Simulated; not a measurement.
# F6CdTi, PBE +U: a self-consistent calculation at fixed positions

Program: an electronic-structure code (development build), plane waves with its own PAW datasets. The cell is strained, with displaced atoms. It was generated, and needn't be a real material.

## Input

Lengths are in Å, energies in eV and positions fractional. Keys for the starting density, mixing and convergence are left out.

```yaml
crystal:
  lattice:
    - [5.373274, -0.145395, 0.084661]
    - [-2.812553, 4.669649, 0.061867]
    - [-2.653899, 1.71119, 4.80207]
  atoms:
    - { symbol: F, position: [0.381817, 0.954351, 0.20021] }
    - { symbol: F, position: [0.028321, 0.205598, 0.215343] }
    - { symbol: F, position: [0.78181, 0.616443, 0.214869] }
    - { symbol: F, position: [0.623248, 0.043562, 0.788035] }
    - { symbol: F, position: [0.960675, 0.776937, 0.790336] }
    - { symbol: F, position: [0.209449, 0.372597, 0.789271] }
    - { symbol: Cd, position: [0.998188, 0.993179, 0.995666] }
    - { symbol: Ti, position: [0.495381, 0.51105, 0.487527] }
kpoints:
  mp_grid: { grid: [4, 4, 4], shift: [0.5, 0.5, 0.0] }
magnetization:
  spin_polarized: true
scf:
  occupations: { method: fermi_dirac }
hamiltonian:
  pseudopotentials: { kind: paw }
  xc: pbe
  hubbard:
    projectors: all-electron-ortho-atomic
    sites: [{ species: Ti, l: d, u_eff: 6.93 }]
basis:
  ecutwfc: 420
```

## Result

- Free energy: -15597.0166 eV per cell, -1949.6271 eV per atom (its zero depends on the PAW datasets)
- Energy extrapolated to zero smearing: -15596.9742 eV per cell
- Valence electrons: 74
- k-points at the start of the run: 32
- Spin: collinear
- Total spin moment of the cell: about 0.3 μB

Electrons near each atom are the smooth valence density's integral over a sphere (radii in Å: F 0.96, Cd 1.40, Ti 1.40). The spheres may overlap, only waves up to 11 Å⁻¹ are summed, and the values aren't ionic charges. The spin moments are the program's own, from other spheres that don't overlap.

| Atom | Electrons | Spin moment, μB |
|---|---|---|
| F 1 | 6.70 | -0.17 |
| F 2 | 6.66 | -0.20 |
| F 3 | 6.75 | -0.15 |
| F 4 | 6.69 | -0.19 |
| F 5 | 6.68 | -0.20 |
| F 6 | 6.77 | -0.15 |
| Cd 7 | 20.32 | -0.41 |
| Ti 8 | 10.16 | 1.49 |

Eigenvalues of the Hubbard occupation matrices (spin up; spin down):

- Ti 8 3d: 0.02 0.05 0.05 0.92 0.97; 0.01 0.01 0.01 0.05 0.05

Long-wave Fourier components of the smooth valence density, as the integral over the cell of the density times exp(-iG·r), in electrons:

| h k l | d, Å | Re | Im |
|---|---|---|---|
| 0 0 1 | 4.804 | 16.8 | -0.25 |
| 1 -1 -1 | 4.502 | 11.8 | -1.17 |
| 1 0 0 | 4.380 | 13.1 | 0.58 |
| 0 1 0 | 4.315 | 12.9 | 1.21 |
| 1 -1 0 | 3.975 | 24.3 | 0.45 |
| 0 1 1 | 3.954 | 25.4 | 1.15 |
| 1 0 -1 | 3.747 | 23.2 | -1.10 |
| 1 0 1 | 2.890 | 21.7 | 1.24 |
| 1 -1 -2 | 2.862 | 21.2 | -2.68 |
| 0 1 -1 | 2.772 | 20.9 | -0.48 |
| 1 -2 -1 | 2.723 | 5.23 | 0.00 |
| 2 -1 -1 | 2.683 | 3.22 | 0.16 |
| 1 1 0 | 2.596 | 5.09 | -0.09 |
| 0 1 2 | 2.493 | 1.74 | 0.00 |

This state isn't known to be the ground state.
